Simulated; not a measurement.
# MnSbPd2, PBE: a self-consistent calculation at fixed positions

Program: an electronic-structure code (development build), plane waves with its own PAW datasets. The cell is strained, with displaced atoms. It was generated, and needn't be a real material.

## Input

Lengths are in Å, energies in eV and positions fractional. Keys for the starting density, mixing and convergence are left out.

```yaml
crystal:
  lattice:
    - [-0.003539, 3.153275, 3.288562]
    - [3.033443, 0.027403, 3.25762]
    - [3.087156, 3.176047, -0.02631]
  atoms:
    - { symbol: Mn, position: [0.989905, 0.014858, 0.004722] }
    - { symbol: Sb, position: [0.508513, 0.485889, 0.515556] }
    - { symbol: Pd, position: [0.24486, 0.225973, 0.281355] }
    - { symbol: Pd, position: [0.76465, 0.749859, 0.739668] }
kpoints:
  mp_grid: { grid: [5, 5, 5], shift: [0.5, 0.5, 0.5] }
magnetization:
  spin_polarized: false
scf:
  occupations: { method: fermi_dirac }
  lower_state_search: "off"
hamiltonian:
  pseudopotentials: { kind: paw }
  xc: pbe
basis:
  ecutwfc: 420
```

## Result

- Free energy: -24328.3105 eV per cell, -6082.0776 eV per atom (its zero depends on the PAW datasets)
- Energy extrapolated to zero smearing: -24328.1713 eV per cell
- Valence electrons: 66
- k-points at the start of the run: 63
- Spin: not polarised

Electrons near each atom are the smooth valence density's integral over a sphere (radii in Å: Mn 1.40, Sb 1.40, Pd 1.40). The spheres may overlap, only waves up to 11 Å⁻¹ are summed, and the values aren't ionic charges.

| Atom | Electrons |
|---|---|
| Mn 1 | 14.35 |
| Sb 2 | 13.24 |
| Pd 3 | 17.45 |
| Pd 4 | 17.46 |

Long-wave Fourier components of the smooth valence density, as the integral over the cell of the density times exp(-iG·r), in electrons:

| h k l | d, Å | Re | Im |
|---|---|---|---|
| 0 0 1 | 3.692 | -2.10 | 0.89 |
| 1 0 0 | 3.655 | 3.01 | 1.24 |
| 1 1 1 | 3.652 | 1.20 | -0.05 |
| 0 1 0 | 3.608 | 3.35 | -1.83 |
| 1 1 0 | 3.286 | -4.22 | -1.14 |
| 1 0 1 | 3.151 | -4.25 | 1.30 |
| 0 1 1 | 3.061 | -4.23 | -1.63 |
| 2 1 1 | 2.276 | 32.8 | -1.62 |
| 0 1 -1 | 2.272 | 32.2 | 3.15 |
| 1 0 -1 | 2.260 | 32.3 | 1.70 |
| 1 2 1 | 2.220 | 31.8 | -0.14 |
| 1 1 2 | 2.214 | 31.6 | -3.23 |
| 1 -1 0 | 2.178 | 31.0 | -1.40 |
| 1 1 -1 | 1.973 | 5.54 | -0.34 |

This state isn't known to be the ground state. Spin polarisation was switched off, and a magnetic state may lie much lower.
